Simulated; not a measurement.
# Sm2Sn6, a composed functional: a self-consistent calculation at fixed positions

Program: an electronic-structure code (development build), plane waves with its own PAW datasets. The cell is a slab in vacuum. It was generated, and needn't be a real material.

## Input

Lengths are in Å, energies in eV and positions fractional. Keys for the starting density, mixing and convergence are left out.

```yaml
crystal:
  lattice:
    - [4.922452, 0.0, 0.0]
    - [0.146672, -4.6283, 0.0]
    - [0.0, 0.0, 19.122246]
  atoms:
    - { symbol: Sm, position: [0.970511, 0.910199, 0.181248], spin: 5.0 }
    - { symbol: Sm, position: [0.032975, 0.881161, 0.434519], spin: -5.0 }
    - { symbol: Sn, position: [0.006676, 0.496362, 0.073398], spin: 0.0 }
    - { symbol: Sn, position: [0.04038, 0.417155, 0.310265], spin: 0.0 }
    - { symbol: Sn, position: [0.52404, 0.390618, 0.182919], spin: 0.0 }
    - { symbol: Sn, position: [0.544223, 0.38147, 0.439695], spin: 0.0 }
    - { symbol: Sn, position: [0.513124, 0.936456, 0.065514], spin: 0.0 }
    - { symbol: Sn, position: [0.591663, 0.929453, 0.316828], spin: 0.0 }
kpoints:
  mp_grid: { grid: [4, 4, 1], shift: [0.5, 0.0, 0.0] }
magnetization:
  spin_polarized: true
scf:
  occupations: { method: cold, width: 0.0517 }
hamiltonian:
  pseudopotentials: { kind: paw }
  xc: { exchange: r2scan, correlation: pbe }
basis:
  ecutwfc: 500
```

## Result

- Free energy: -52743.6601 eV per cell, -6592.9575 eV per atom (its zero depends on the PAW datasets)
- Energy extrapolated to zero smearing: -52743.6612 eV per cell
- Valence electrons: 116
- k-points at the start of the run: 8
- Spin: collinear
- Total spin moment of the cell: about -0.3 μB

Electrons near each atom are the smooth valence density's integral over a sphere (radii in Å: Sm 1.40, Sn 1.40). The spheres may overlap, only waves up to 11 Å⁻¹ are summed, and the values aren't ionic charges. The spin moments are the program's own, from other spheres that don't overlap.

| Atom | Electrons | Spin moment, μB |
|---|---|---|
| Sm 1 | 13.83 | 5.56 |
| Sm 2 | 13.73 | -5.74 |
| Sn 3 | 12.19 | 0.06 |
| Sn 4 | 12.16 | 0.00 |
| Sn 5 | 12.21 | -0.01 |
| Sn 6 | 12.18 | -0.10 |
| Sn 7 | 12.13 | 0.01 |
| Sn 8 | 12.18 | -0.01 |

Long-wave Fourier components of the smooth valence density, as its integral over the cell times exp(-iG·r), in electrons:

| h k l | d, Å | Re | Im |
|---|---|---|---|
| 0 0 1 | 19.122 | -0.67 | -75.2 |
| 0 0 2 | 9.561 | -0.21 | -2.37 |
| 0 0 3 | 6.374 | -5.33 | -31.1 |
| 1 0 0 | 4.920 | 3.72 | 8.24 |
| 0 0 4 | 4.781 | -7.96 | 2.75 |
| 1 0 1 | 4.765 | 6.05 | -3.70 |
| 1 0 -1 | 4.765 | -7.41 | 3.79 |
| 0 1 0 | 4.628 | 1.90 | 3.35 |
| 0 1 1 | 4.498 | 0.19 | 1.68 |
| 0 1 -1 | 4.498 | -1.56 | 4.49 |
| 1 0 2 | 4.375 | -2.13 | -3.30 |
| 1 0 -2 | 4.375 | -2.99 | -3.77 |
| 0 1 2 | 4.166 | 1.52 | 5.35 |
| 0 1 -2 | 4.166 | -2.21 | 2.12 |

This state isn't known to be the ground state. An open f shell has many self-consistent states, and a run often ends in a higher one.
